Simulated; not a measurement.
# BaB6, HSE06: a self-consistent calculation at fixed positions

Program: an electronic-structure code (development build), plane waves with its own PAW datasets. The cell is strained, with displaced atoms. It was generated, and needn't be a real material.

## Input

Lengths are in Å, energies in eV and positions fractional. Keys for the starting density, mixing and convergence are left out.

```yaml
crystal:
  lattice:
    - [4.273902, -0.013595, -0.011472]
    - [-0.013595, 4.28208, 0.018818]
    - [-0.011472, 0.018818, 4.237751]
  atoms:
    - { symbol: Ba, position: [0.995274, 0.992621, 0.974359] }
    - { symbol: B, position: [0.252817, 0.534702, 0.532693] }
    - { symbol: B, position: [0.4921, 0.140694, 0.505231] }
    - { symbol: B, position: [0.834067, 0.528797, 0.464287] }
    - { symbol: B, position: [0.532047, 0.815078, 0.56086] }
    - { symbol: B, position: [0.49973, 0.490739, 0.202393] }
    - { symbol: B, position: [0.500477, 0.518328, 0.77519] }
kpoints:
  mp_grid: { grid: [3, 3, 3], shift: [0, 0, 0] }
magnetization:
  spin_polarized: false
scf:
  occupations: { method: fermi_dirac }
hamiltonian:
  pseudopotentials: { kind: paw }
  xc: hse06
basis:
  ecutwfc: 420
```

## Result

The hybrid ran on the mesh above. Its free energy and density were then corrected to a 4×4×4 mesh, by adding the change that a PBE run showed between the two meshes.

- Free energy: -6889.5317 eV per cell, -984.2188 eV per atom (its zero depends on the PAW datasets)
- Valence electrons: 28
- k-points at the start of the run: 14
- Spin: not polarised

Electrons near each atom are the smooth valence density's integral over a sphere (radii in Å: Ba 1.40, B 1.15). The spheres may overlap, only waves up to 11 Å⁻¹ are summed, and the values aren't ionic charges.

| Atom | Electrons |
|---|---|
| Ba 1 | 7.47 |
| B 2 | 3.67 |
| B 3 | 3.24 |
| B 4 | 3.03 |
| B 5 | 3.92 |
| B 6 | 3.10 |
| B 7 | 3.73 |

Long-wave Fourier components of the smooth valence density, as its integral over the cell times exp(-iG·r), in electrons:

| h k l | d, Å | Re | Im |
|---|---|---|---|
| 0 1 0 | 4.282 | -0.47 | 1.57 |
| 1 0 0 | 4.274 | -1.62 | 0.19 |
| 0 0 1 | 4.238 | -1.51 | 1.83 |
| 1 -1 0 | 3.034 | 4.39 | 0.49 |
| 0 1 1 | 3.025 | 3.27 | 0.14 |
| 1 0 -1 | 3.017 | 4.38 | 0.45 |
| 1 1 0 | 3.015 | 3.90 | 0.40 |
| 1 0 1 | 3.001 | 5.21 | -0.18 |
| 0 1 -1 | 2.999 | 4.67 | -1.32 |
| 1 -1 -1 | 2.479 | 5.04 | -0.71 |
| 1 1 1 | 2.460 | 4.26 | 0.29 |
| 1 -1 1 | 2.455 | 2.96 | 0.02 |
| 1 1 -1 | 2.454 | 4.14 | -0.40 |
| 0 2 0 | 2.141 | 3.35 | -0.64 |

This state isn't known to be the ground state.
